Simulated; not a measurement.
# Ba3Pt3O9, r2SCAN: a self-consistent calculation at fixed positions

Program: an electronic-structure code (development build), plane waves with its own PAW datasets. The cell is a known structure type with other elements put in, at an estimated volume. It was generated, and needn't be a real material.

## Input

Lengths are in Å, energies in eV and positions fractional. Keys for the starting density, mixing and convergence are left out.

```yaml
crystal:
  lattice:
    - [2.923869, 5.064287, 0.0]
    - [-2.923869, 5.064287, 0.0]
    - [0.0, -3.376191, 7.322627]
  atoms:
    - { symbol: Ba, position: [0.0, 0.0, 0.0] }
    - { symbol: Pt, position: [0.5, 0.5, 0.5] }
    - { symbol: Ba, position: [0.218, 0.218, 0.654] }
    - { symbol: Ba, position: [0.782, 0.782, 0.346] }
    - { symbol: O, position: [0.5, 0.5, 0.0] }
    - { symbol: O, position: [0.0, 0.5, 0.0] }
    - { symbol: O, position: [0.5, 0.0, 0.0] }
    - { symbol: Pt, position: [0.367, 0.367, 0.101] }
    - { symbol: Pt, position: [0.633, 0.633, 0.899] }
    - { symbol: O, position: [0.7335, 0.1995, 0.6665] }
    - { symbol: O, position: [0.7335, 0.7335, 0.6665] }
    - { symbol: O, position: [0.1995, 0.7335, 0.6665] }
    - { symbol: O, position: [0.2665, 0.8005, 0.3335] }
    - { symbol: O, position: [0.8005, 0.2665, 0.3335] }
    - { symbol: O, position: [0.2665, 0.2665, 0.3335] }
kpoints:
  mp_grid: { grid: [4, 4, 3], shift: [0.5, 0.5, 0.5] }
magnetization:
  spin_polarized: false
scf:
  occupations: { method: fermi_dirac }
  lower_state_search: "off"
hamiltonian:
  pseudopotentials: { kind: paw }
  xc: r2scan
basis:
  ecutwfc: 500
```

## Result

- Free energy: -60615.0239 eV per cell, -4041.0016 eV per atom (its zero depends on the PAW datasets)
- Energy extrapolated to zero smearing: -60614.8563 eV per cell
- Valence electrons: 138
- k-points at the start of the run: 16
- Spin: not polarised

Electrons near each atom are the smooth valence density's integral over a sphere (radii in Å: Ba 1.40, Pt 1.40, O 0.95). The spheres may overlap, only waves up to 11 Å⁻¹ are summed, and the values aren't ionic charges.

| Atom | Electrons |
|---|---|
| Ba 1 | 7.35 |
| Pt 2 | 16.86 |
| Ba 3 | 7.35 |
| Ba 4 | 7.35 |
| O 5 | 5.90 |
| O 6 | 5.90 |
| O 7 | 5.90 |
| Pt 8 | 17.67 |
| Pt 9 | 17.67 |
| O 10 | 5.52 |
| O 11 | 5.52 |
| O 12 | 5.52 |
| O 13 | 5.52 |
| O 14 | 5.52 |
| O 15 | 5.52 |

Long-wave Fourier components of the smooth valence density, as the integral over the cell of the density times exp(-iG·r), in electrons:

| h k l | d, Å | Re | Im |
|---|---|---|---|
| 0 0 1 | 7.323 | 8.48 | 0.00 |
| 0 1 0 | 4.935 | -29.3 | 0.00 |
| 1 1 -1 | 4.935 | -29.3 | 0.00 |
| 1 0 0 | 4.935 | -29.3 | 0.00 |
| 0 1 -1 | 4.599 | 9.95 | 0.00 |
| 1 1 0 | 4.599 | 9.95 | 0.00 |
| 1 0 -1 | 4.599 | 9.95 | 0.00 |
| 0 1 1 | 3.723 | -15.2 | 0.00 |
| 1 0 1 | 3.723 | -15.2 | 0.00 |
| 1 1 -2 | 3.723 | -15.2 | 0.00 |
| 0 0 2 | 3.661 | 20.8 | 0.00 |
| 0 1 -2 | 3.319 | -2.72 | 0.00 |
| 1 1 1 | 3.319 | -2.72 | 0.00 |
| 1 0 -2 | 3.319 | -2.72 | 0.00 |

This state isn't known to be the ground state.
